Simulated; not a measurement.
# TlClO4, BLYP: a self-consistent calculation at fixed positions

Program: an electronic-structure code (development build), plane waves with its own PAW datasets. The cell is a slab in vacuum. It was generated, and needn't be a real material.

## Input

Lengths are in Å, energies in eV and positions fractional. Keys for the starting density, mixing and convergence are left out.

```yaml
crystal:
  lattice:
    - [5.36171, 0.0, 0.0]
    - [2.858624, 4.274788, 0.0]
    - [0.0, 0.0, 14.151705]
  atoms:
    - { symbol: Tl, position: [0.721395, 0.718292, 0.214461] }
    - { symbol: Cl, position: [0.082827, 0.048495, 0.05954] }
    - { symbol: O, position: [0.232625, 0.228315, 0.094793] }
    - { symbol: O, position: [0.72604, 0.232758, 0.103824] }
    - { symbol: O, position: [0.415356, 0.393849, 0.250332] }
    - { symbol: O, position: [0.225412, 0.741532, 0.100265] }
kpoints:
  mp_grid: { grid: [4, 4, 1], shift: [0.5, 0.0, 0.0] }
magnetization:
  spin_polarized: false
scf:
  occupations: { method: fermi_dirac }
  lower_state_search: "off"
hamiltonian:
  pseudopotentials: { kind: paw }
  xc: blyp
basis:
  ecutwfc: 420
```

## Result

- Free energy: -14820.9662 eV per cell, -2470.1610 eV per atom (its zero depends on the PAW datasets)
- Energy extrapolated to zero smearing: -14820.8500 eV per cell
- Valence electrons: 44
- k-points at the start of the run: 8
- Spin: not polarised

Electrons near each atom are the smooth valence density's integral over a sphere (radii in Å: Tl 1.40, Cl 1.28, O 0.95). The spheres may overlap, only waves up to 11 Å⁻¹ are summed, and the values aren't ionic charges.

| Atom | Electrons |
|---|---|
| Tl 1 | 11.02 |
| Cl 2 | 8.09 |
| O 3 | 5.63 |
| O 4 | 5.51 |
| O 5 | 5.18 |
| O 6 | 5.89 |

Long-wave Fourier components of the smooth valence density, as its integral over the cell times exp(-iG·r), in electrons:

| h k l | d, Å | Re | Im |
|---|---|---|---|
| 0 0 1 | 14.152 | 23.4 | -31.0 |
| 0 0 2 | 7.076 | -6.17 | -25.1 |
| 0 0 3 | 4.717 | -8.58 | -6.69 |
| 1 1 0 | 4.627 | 1.52 | -0.84 |
| 1 0 0 | 4.457 | -1.61 | -1.01 |
| 1 1 1 | 4.398 | 6.01 | -0.91 |
| 1 1 -1 | 4.398 | 3.89 | -5.14 |
| 0 1 0 | 4.275 | -0.62 | -0.85 |
| 1 0 1 | 4.251 | 6.29 | -0.09 |
| 1 0 -1 | 4.251 | 1.26 | -8.74 |
| 0 1 1 | 4.092 | 6.20 | 0.20 |
| 0 1 -1 | 4.092 | 2.37 | -7.12 |
| 1 1 2 | 3.873 | 6.03 | -7.08 |
| 1 1 -2 | 3.873 | 10.8 | -0.55 |

This state isn't known to be the ground state.
